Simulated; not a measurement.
# O8Mn2W2, LDA: a self-consistent calculation at fixed positions

Program: an electronic-structure code (development build), plane waves with its own PAW datasets. The cell is a slab in vacuum. It was generated, and needn't be a real material.

## Input

Lengths are in Å, energies in eV and positions fractional. Keys for the starting density, mixing and convergence are left out.

```yaml
crystal:
  lattice:
    - [4.973349, 0.0, 0.0]
    - [0.0677, -5.694242, 0.0]
    - [0.0, 0.0, 20.8709125]
  atoms:
    - { symbol: O, position: [0.086488, 0.39915, 0.46428667] }
    - { symbol: O, position: [0.371491, 0.400954, 0.57826523] }
    - { symbol: O, position: [0.868362, 0.65266, 0.5780022] }
    - { symbol: O, position: [0.601522, 0.635076, 0.46629176] }
    - { symbol: O, position: [0.552755, 0.118068, 0.4519272] }
    - { symbol: O, position: [0.931547, 0.111489, 0.59273463] }
    - { symbol: O, position: [0.416813, 0.921781, 0.59165801] }
    - { symbol: O, position: [0.063966, 0.908251, 0.4515066] }
    - { symbol: Mn, position: [0.228701, 0.6967, 0.51720865] }
    - { symbol: Mn, position: [0.722526, 0.336801, 0.5245372] }
    - { symbol: W, position: [0.259386, 0.173386, 0.40726538] }
    - { symbol: W, position: [0.740932, 0.837786, 0.41094158] }
kpoints:
  mp_grid: { grid: [4, 3, 1], shift: [0.0, 0.0, 0.0] }
magnetization:
  spin_polarized: false
scf:
  occupations: { method: fermi_dirac }
  lower_state_search: "off"
hamiltonian:
  pseudopotentials: { kind: paw }
  xc: lda
efield:
  axis: 3
  dipole_correction: true
basis:
  ecutwfc: 420
```

## Result

- Free energy: -32358.2012 eV per cell, -2696.5168 eV per atom (its zero depends on the PAW datasets)
- Energy extrapolated to zero smearing: -32357.8426 eV per cell
- Valence electrons: 106
- k-points at the start of the run: 7
- Spin: not polarised

Electrons near each atom are the smooth valence density's integral over a sphere (radii in Å: O 0.95, Mn 1.40, W 1.40). The spheres may overlap, only waves up to 11 Å⁻¹ are summed, and the values aren't ionic charges.

| Atom | Electrons |
|---|---|
| O 1 | 5.58 |
| O 2 | 5.24 |
| O 3 | 5.21 |
| O 4 | 5.70 |
| O 5 | 5.81 |
| O 6 | 5.13 |
| O 7 | 5.12 |
| O 8 | 5.75 |
| Mn 9 | 14.28 |
| Mn 10 | 14.16 |
| W 11 | 12.92 |
| W 12 | 13.00 |

Long-wave Fourier components of the smooth valence density, as its integral over the cell times exp(-iG·r), in electrons:

| h k l | d, Å | Re | Im |
|---|---|---|---|
| 0 0 1 | 20.871 | -96.0 | -4.82 |
| 0 0 2 | 10.435 | 69.8 | 7.24 |
| 0 0 3 | 6.957 | -36.9 | -6.60 |
| 0 1 0 | 5.694 | 2.08 | 1.34 |
| 0 1 1 | 5.494 | 0.33 | -8.60 |
| 0 1 -1 | 5.494 | 0.58 | 5.42 |
| 0 0 4 | 5.218 | 7.37 | 4.06 |
| 0 1 2 | 4.998 | -6.78 | 14.4 |
| 0 1 -2 | 4.998 | -6.89 | -9.96 |
| 1 0 0 | 4.973 | -1.46 | -0.43 |
| 1 0 1 | 4.838 | 0.62 | 0.88 |
| 1 0 -1 | 4.838 | 1.88 | -0.29 |
| 1 0 2 | 4.489 | 0.31 | -0.83 |
| 1 0 -2 | 4.489 | -1.79 | 0.82 |

This state isn't known to be the ground state.
